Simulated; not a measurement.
# La3Mg3Tl3, PBE: a self-consistent calculation at fixed positions

Program: an electronic-structure code (development build), plane waves with its own PAW datasets. The cell is disordered. It was generated, and needn't be a real material.

## Input

Lengths are in Å, energies in eV and positions fractional. Keys for the starting density, mixing and convergence are left out.

```yaml
crystal:
  lattice:
    - [5.833206, 0.211894, -1.300615]
    - [-0.485923, 6.24834, 1.032033]
    - [0.415291, -0.785202, 6.80937]
  atoms:
    - { symbol: La, position: [0.00299, 0.51279, 0.480035] }
    - { symbol: La, position: [0.563656, 0.627998, 0.746497] }
    - { symbol: La, position: [0.787909, 0.204675, 0.059704] }
    - { symbol: Mg, position: [0.849199, 0.03999, 0.623121] }
    - { symbol: Mg, position: [0.401854, 0.208005, 0.488765] }
    - { symbol: Mg, position: [0.114715, 0.588495, 0.940413] }
    - { symbol: Tl, position: [0.184111, 0.902012, 0.222843] }
    - { symbol: Tl, position: [0.608537, 0.744594, 0.200514] }
    - { symbol: Tl, position: [0.271388, 0.104808, 0.864115] }
kpoints:
  mp_grid: { grid: [3, 3, 3], shift: [0.5, 0.5, 0.5] }
magnetization:
  spin_polarized: false
scf:
  occupations: { method: fermi_dirac }
  lower_state_search: "off"
hamiltonian:
  pseudopotentials: { kind: paw }
  xc: pbe
basis:
  ecutwfc: 420
```

## Result

- Free energy: -58853.1327 eV per cell, -6539.2370 eV per atom (its zero depends on the PAW datasets)
- Energy extrapolated to zero smearing: -58852.9908 eV per cell
- Valence electrons: 102
- k-points at the start of the run: 14
- Spin: not polarised

Electrons near each atom are the smooth valence density's integral over a sphere (radii in Å: La 1.40, Mg 1.40, Tl 1.40). The spheres may overlap, only waves up to 11 Å⁻¹ are summed, and the values aren't ionic charges.

| Atom | Electrons |
|---|---|
| La 1 | 8.30 |
| La 2 | 8.28 |
| La 3 | 8.27 |
| Mg 4 | 8.94 |
| Mg 5 | 8.93 |
| Mg 6 | 8.98 |
| Tl 7 | 11.48 |
| Tl 8 | 11.39 |
| Tl 9 | 11.42 |

Long-wave Fourier components of the smooth valence density, as its integral over the cell times exp(-iG·r), in electrons:

| h k l | d, Å | Re | Im |
|---|---|---|---|
| 0 0 1 | 6.774 | 4.95 | 0.17 |
| 0 1 0 | 6.330 | 8.91 | 3.17 |
| 1 0 0 | 5.888 | 1.73 | -6.66 |
| 1 0 -1 | 4.839 | 0.28 | -5.52 |
| 0 1 1 | 4.702 | 12.0 | 3.41 |
| 0 1 -1 | 4.552 | -11.0 | 10.3 |
| 1 -1 0 | 4.468 | 0.60 | -3.64 |
| 1 1 0 | 4.170 | -4.39 | -5.23 |
| 1 0 1 | 4.133 | 2.75 | -3.72 |
| 1 -1 -1 | 4.002 | -2.89 | -4.47 |
| 1 1 -1 | 3.704 | 12.4 | -5.97 |
| 1 -1 1 | 3.507 | -10.4 | 7.09 |
| 1 1 1 | 3.416 | -1.95 | -10.1 |
| 0 0 2 | 3.387 | 1.51 | -2.95 |

This state isn't known to be the ground state.
